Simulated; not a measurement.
# I6Bi2Pt, PBEsol with spin-orbit coupling: a self-consistent calculation at fixed positions

Program: an electronic-structure code (development build), plane waves with its own PAW datasets. The cell is a known structure type with other elements put in, at an estimated volume. It was generated, and needn't be a real material.

## Input

Lengths are in Å, energies in eV and positions fractional. Keys for the starting density, mixing and convergence are left out.

```yaml
crystal:
  lattice:
    - [0.0, 5.537494, 5.537494]
    - [5.537494, 0.0, 5.537494]
    - [5.537494, 5.537494, 0.0]
  atoms:
    - { symbol: I, position: [0.7647, 0.2353, 0.2353] }
    - { symbol: I, position: [0.2353, 0.7647, 0.2353] }
    - { symbol: I, position: [0.2353, 0.7647, 0.7647] }
    - { symbol: I, position: [0.7647, 0.2353, 0.7647] }
    - { symbol: I, position: [0.2353, 0.2353, 0.7647] }
    - { symbol: I, position: [0.7647, 0.7647, 0.2353] }
    - { symbol: Bi, position: [0.25, 0.25, 0.25] }
    - { symbol: Bi, position: [0.75, 0.75, 0.75] }
    - { symbol: Pt, position: [0.0, 0.0, 0.0] }
kpoints:
  mp_grid: { grid: [3, 3, 3], shift: [0.0, 0.0, 0.0] }
magnetization:
  noncollinear: true
  spin_orbit: true
scf:
  occupations: { method: fermi_dirac }
hamiltonian:
  pseudopotentials: { kind: paw_fr }
  xc: pbesol
basis:
  ecutwfc: 420
```

## Result

- Free energy: -81595.4079 eV per cell, -9066.1564 eV per atom (its zero depends on the PAW datasets)
- Energy extrapolated to zero smearing: -81595.3604 eV per cell
- Valence electrons: 150
- k-points at the start of the run: 4
- Spin: spinor wavefunctions, with every site's spin moment under 0.01 μB

Electrons near each atom are the smooth valence density's integral over a sphere (radii in Å: I 1.40, Bi 1.40, Pt 1.40). The spheres may overlap, only waves up to 11 Å⁻¹ are summed, and the values aren't ionic charges.

| Atom | Electrons |
|---|---|
| I 1 | 15.07 |
| I 2 | 15.07 |
| I 3 | 15.07 |
| I 4 | 15.07 |
| I 5 | 15.07 |
| I 6 | 15.07 |
| Bi 7 | 12.66 |
| Bi 8 | 12.66 |
| Pt 9 | 17.19 |

Long-wave Fourier components of the smooth valence density, as its integral over the cell times exp(-iG·r), in electrons:

| h k l | d, Å | Re | Im |
|---|---|---|---|
| 0 0 1 | 6.394 | 24.1 | 0.00 |
| 0 1 0 | 6.394 | 24.1 | 0.00 |
| 1 0 0 | 6.394 | 24.1 | 0.00 |
| 1 1 1 | 6.394 | 24.1 | 0.00 |
| 0 1 1 | 5.537 | 20.1 | 0.00 |
| 1 0 1 | 5.537 | 20.1 | 0.00 |
| 1 1 0 | 5.537 | 20.1 | 0.00 |
| 1 2 1 | 3.916 | 9.15 | 0.00 |
| 2 1 1 | 3.916 | 9.15 | 0.00 |
| 0 1 -1 | 3.916 | 9.15 | 0.00 |
| 1 0 -1 | 3.916 | 9.15 | 0.00 |
| 1 1 2 | 3.916 | 9.15 | 0.00 |
| 1 -1 0 | 3.916 | 9.15 | 0.00 |
| 0 1 2 | 3.339 | 9.86 | 0.00 |

This state isn't known to be the ground state.
